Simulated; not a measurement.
# Pd4As4Se4, PBE: a self-consistent calculation at fixed positions

Program: an electronic-structure code (development build), plane waves with its own PAW datasets. The cell is strained, with displaced atoms. It was generated, and needn't be a real material.

## Input

Lengths are in Å, energies in eV and positions fractional. Keys for the starting density, mixing and convergence are left out.

```yaml
crystal:
  lattice:
    - [6.290237, 0.126367, -0.026318]
    - [0.126367, 6.235659, -0.054424]
    - [-0.026318, -0.054424, 6.146284]
  atoms:
    - { symbol: Pd, position: [0.012565, 0.021036, 0.961496] }
    - { symbol: Pd, position: [0.489591, 0.975877, 0.457372] }
    - { symbol: Pd, position: [0.491208, 0.551474, 0.010739] }
    - { symbol: Pd, position: [0.020687, 0.535926, 0.48641] }
    - { symbol: As, position: [0.598682, 0.601039, 0.600637] }
    - { symbol: As, position: [0.951325, 0.348013, 0.071537] }
    - { symbol: As, position: [0.127397, 0.889394, 0.360679] }
    - { symbol: As, position: [0.403347, 0.145895, 0.867517] }
    - { symbol: Se, position: [0.41873, 0.364272, 0.409569] }
    - { symbol: Se, position: [0.168282, 0.60182, 0.958685] }
    - { symbol: Se, position: [0.870273, 0.11726, 0.593276] }
    - { symbol: Se, position: [0.58586, 0.89272, 0.097504] }
kpoints:
  mp_grid: { grid: [3, 3, 3], shift: [0.5, 0.0, 0.5] }
magnetization:
  spin_polarized: false
scf:
  occupations: { method: fermi_dirac }
  lower_state_search: "off"
hamiltonian:
  pseudopotentials: { kind: paw }
  xc: pbe
basis:
  ecutwfc: 420
```

## Result

- Free energy: -69191.7171 eV per cell, -5765.9764 eV per atom (its zero depends on the PAW datasets)
- Energy extrapolated to zero smearing: -69191.6316 eV per cell
- Valence electrons: 196
- k-points at the start of the run: 14
- Spin: not polarised

Electrons near each atom are the smooth valence density's integral over a sphere (radii in Å: Pd 1.40, As 1.40, Se 1.40). The spheres may overlap, only waves up to 11 Å⁻¹ are summed, and the values aren't ionic charges.

| Atom | Electrons |
|---|---|
| Pd 1 | 17.52 |
| Pd 2 | 17.51 |
| Pd 3 | 17.78 |
| Pd 4 | 17.14 |
| As 5 | 14.10 |
| As 6 | 14.31 |
| As 7 | 14.01 |
| As 8 | 13.92 |
| Se 9 | 15.20 |
| Se 10 | 15.62 |
| Se 11 | 14.97 |
| Se 12 | 15.32 |

Long-wave Fourier components of the smooth valence density, as its integral over the cell times exp(-iG·r), in electrons:

| h k l | d, Å | Re | Im |
|---|---|---|---|
| 1 0 0 | 6.286 | -7.82 | -12.4 |
| 0 1 0 | 6.231 | 1.69 | 1.07 |
| 0 0 1 | 6.145 | 3.30 | -5.48 |
| 1 1 0 | 4.517 | 5.43 | -0.61 |
| 0 1 -1 | 4.414 | -9.89 | 2.25 |
| 1 0 -1 | 4.412 | 10.9 | -10.2 |
| 1 0 1 | 4.377 | -1.64 | -7.13 |
| 1 -1 0 | 4.339 | -2.11 | 15.5 |
| 0 1 1 | 4.338 | 6.85 | -0.17 |
| 1 1 -1 | 3.672 | 9.43 | -13.1 |
| 1 1 1 | 3.608 | 9.66 | -0.06 |
| 1 -1 1 | 3.556 | 8.25 | 28.3 |
| 1 -1 -1 | 3.534 | 9.65 | 8.55 |
| 2 0 0 | 3.143 | 67.1 | -5.17 |

This state isn't known to be the ground state.
